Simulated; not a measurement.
# Ta2O9SrBa3, r2SCAN: a self-consistent calculation at fixed positions

Program: an electronic-structure code (development build), plane waves with its own PAW datasets. The cell is strained, with displaced atoms. It was generated, and needn't be a real material.

## Input

Lengths are in Å, energies in eV and positions fractional. Keys for the starting density, mixing and convergence are left out.

```yaml
crystal:
  lattice:
    - [2.997403, 5.023384, -0.111195]
    - [-2.870405, 4.950061, -0.107269]
    - [-0.004929, -0.158352, 7.191144]
  atoms:
    - { symbol: Ta, position: [0.339647, 0.328821, 0.171508] }
    - { symbol: Ta, position: [0.661591, 0.662623, 0.828421] }
    - { symbol: O, position: [0.167628, 0.674284, 0.332908] }
    - { symbol: O, position: [0.169831, 0.149198, 0.330458] }
    - { symbol: O, position: [0.665003, 0.170764, 0.343494] }
    - { symbol: O, position: [0.827139, 0.334189, 0.661312] }
    - { symbol: O, position: [0.332904, 0.834255, 0.659169] }
    - { symbol: O, position: [0.827429, 0.845605, 0.669569] }
    - { symbol: Sr, position: [0.99381, 0.995652, 0.50115] }
    - { symbol: Ba, position: [0.999491, 0.989378, 0.996325] }
    - { symbol: O, position: [0.513984, 0.491301, 0.997941] }
    - { symbol: O, position: [0.00372, 0.493172, 0.004015] }
    - { symbol: O, position: [0.498216, 0.001461, 0.001555] }
    - { symbol: Ba, position: [0.330258, 0.342714, 0.672302] }
    - { symbol: Ba, position: [0.657997, 0.67874, 0.327374] }
kpoints:
  mp_grid: { grid: [4, 4, 3], shift: [0.5, 0.0, 0.5] }
magnetization:
  spin_polarized: false
scf:
  occupations: { method: fermi_dirac }
  lower_state_search: "off"
hamiltonian:
  pseudopotentials: { kind: paw }
  xc: r2scan
basis:
  ecutwfc: 500
```

## Result

- Free energy: -46472.5015 eV per cell, -3098.1668 eV per atom (its zero depends on the PAW datasets)
- Energy extrapolated to zero smearing: -46472.5015 eV per cell
- Valence electrons: 120
- k-points at the start of the run: 24
- Spin: not polarised

Electrons near each atom are the smooth valence density's integral over a sphere (radii in Å: Ta 1.40, O 0.95, Sr 1.40, Ba 1.40). The spheres may overlap, only waves up to 11 Å⁻¹ are summed, and the values aren't ionic charges.

| Atom | Electrons |
|---|---|
| Ta 1 | 11.39 |
| Ta 2 | 11.41 |
| O 3 | 5.78 |
| O 4 | 5.72 |
| O 5 | 5.78 |
| O 6 | 5.78 |
| O 7 | 5.76 |
| O 8 | 5.76 |
| Sr 9 | 9.45 |
| Ba 10 | 7.39 |
| O 11 | 5.77 |
| O 12 | 5.76 |
| O 13 | 5.79 |
| Ba 14 | 7.39 |
| Ba 15 | 7.39 |

Long-wave Fourier components of the smooth valence density, as its integral over the cell times exp(-iG·r), in electrons:

| h k l | d, Å | Re | Im |
|---|---|---|---|
| 0 0 1 | 7.186 | 1.74 | 0.04 |
| 1 0 0 | 5.112 | -3.46 | 0.49 |
| 0 1 0 | 5.000 | -1.02 | 0.38 |
| 1 1 0 | 4.982 | -0.41 | 0.37 |
| 1 0 -1 | 4.211 | 2.98 | -0.25 |
| 1 1 -1 | 4.181 | -23.2 | -0.94 |
| 0 1 -1 | 4.147 | 0.97 | 0.34 |
| 1 0 1 | 4.121 | -23.2 | 0.06 |
| 0 1 1 | 4.064 | -23.1 | -1.37 |
| 1 1 1 | 4.013 | 0.62 | 0.27 |
| 0 0 2 | 3.593 | -2.53 | -0.20 |
| 1 1 -2 | 2.977 | -0.32 | -0.55 |
| 1 0 -2 | 2.972 | 13.9 | 1.11 |
| 0 1 -2 | 2.948 | 13.6 | -1.09 |

This state isn't known to be the ground state.
